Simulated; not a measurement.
# SeRb2Cl6, PBE: a self-consistent calculation at fixed positions

Program: an electronic-structure code (development build), plane waves with its own PAW datasets. The cell is a slab in vacuum. It was generated, and needn't be a real material.

## Input

Lengths are in Å, energies in eV and positions fractional. Keys for the starting density, mixing and convergence are left out.

```yaml
crystal:
  lattice:
    - [7.191673, 0.0, 0.0]
    - [3.622736, 6.176152, 0.0]
    - [0.0, 0.0, 19.84626797]
  atoms:
    - { symbol: Se, position: [0.186675, 0.156517, 0.52052348] }
    - { symbol: Rb, position: [0.507855, 0.504603, 0.57116845] }
    - { symbol: Rb, position: [0.814474, 0.863453, 0.41798292] }
    - { symbol: Cl, position: [0.351708, 0.330458, 0.43043584] }
    - { symbol: Cl, position: [0.979885, 0.481588, 0.58201708] }
    - { symbol: Cl, position: [0.982254, 0.042935, 0.57311809] }
    - { symbol: Cl, position: [0.345081, 0.832193, 0.426585] }
    - { symbol: Cl, position: [0.453222, 0.991216, 0.56893505] }
    - { symbol: Cl, position: [0.860801, 0.308432, 0.4310172] }
kpoints:
  mp_grid: { grid: [3, 3, 1], shift: [0.0, 0.5, 0.0] }
magnetization:
  spin_polarized: false
scf:
  occupations: { method: fermi_dirac }
hamiltonian:
  pseudopotentials: { kind: paw }
  xc: pbe
basis:
  ecutwfc: 420
```

## Result

- Free energy: -18488.2749 eV per cell, -2054.2528 eV per atom (its zero depends on the PAW datasets)
- Energy extrapolated to zero smearing: -18488.2737 eV per cell
- Valence electrons: 76
- k-points at the start of the run: 5
- Spin: not polarised

Electrons near each atom are the smooth valence density's integral over a sphere (radii in Å: Se 1.40, Rb 1.40, Cl 1.28). The spheres may overlap, only waves up to 11 Å⁻¹ are summed, and the values aren't ionic charges.

| Atom | Electrons |
|---|---|
| Se 1 | 15.28 |
| Rb 2 | 7.44 |
| Rb 3 | 7.43 |
| Cl 4 | 6.11 |
| Cl 5 | 6.18 |
| Cl 6 | 6.22 |
| Cl 7 | 6.10 |
| Cl 8 | 6.51 |
| Cl 9 | 6.16 |

Long-wave Fourier components of the smooth valence density, as the integral over the cell of the density times exp(-iG·r), in electrons:

| h k l | d, Å | Re | Im |
|---|---|---|---|
| 0 0 1 | 19.846 | -68.4 | 1.79 |
| 0 0 2 | 9.923 | 48.3 | -3.45 |
| 0 0 3 | 6.615 | -22.5 | 4.92 |
| 1 1 0 | 6.227 | -6.12 | -15.7 |
| 1 0 0 | 6.203 | 4.44 | -11.7 |
| 0 1 0 | 6.176 | 8.83 | -14.0 |
| 1 1 1 | 5.941 | 10.4 | 14.8 |
| 1 1 -1 | 5.941 | 1.52 | 15.6 |
| 1 0 1 | 5.921 | -1.72 | 12.8 |
| 1 0 -1 | 5.921 | -6.49 | 10.8 |
| 0 1 1 | 5.897 | -6.00 | 12.4 |
| 0 1 -1 | 5.897 | -11.1 | 15.1 |
| 1 1 2 | 5.274 | -13.3 | -12.7 |
| 1 1 -2 | 5.274 | 2.21 | -14.4 |

This state isn't known to be the ground state.
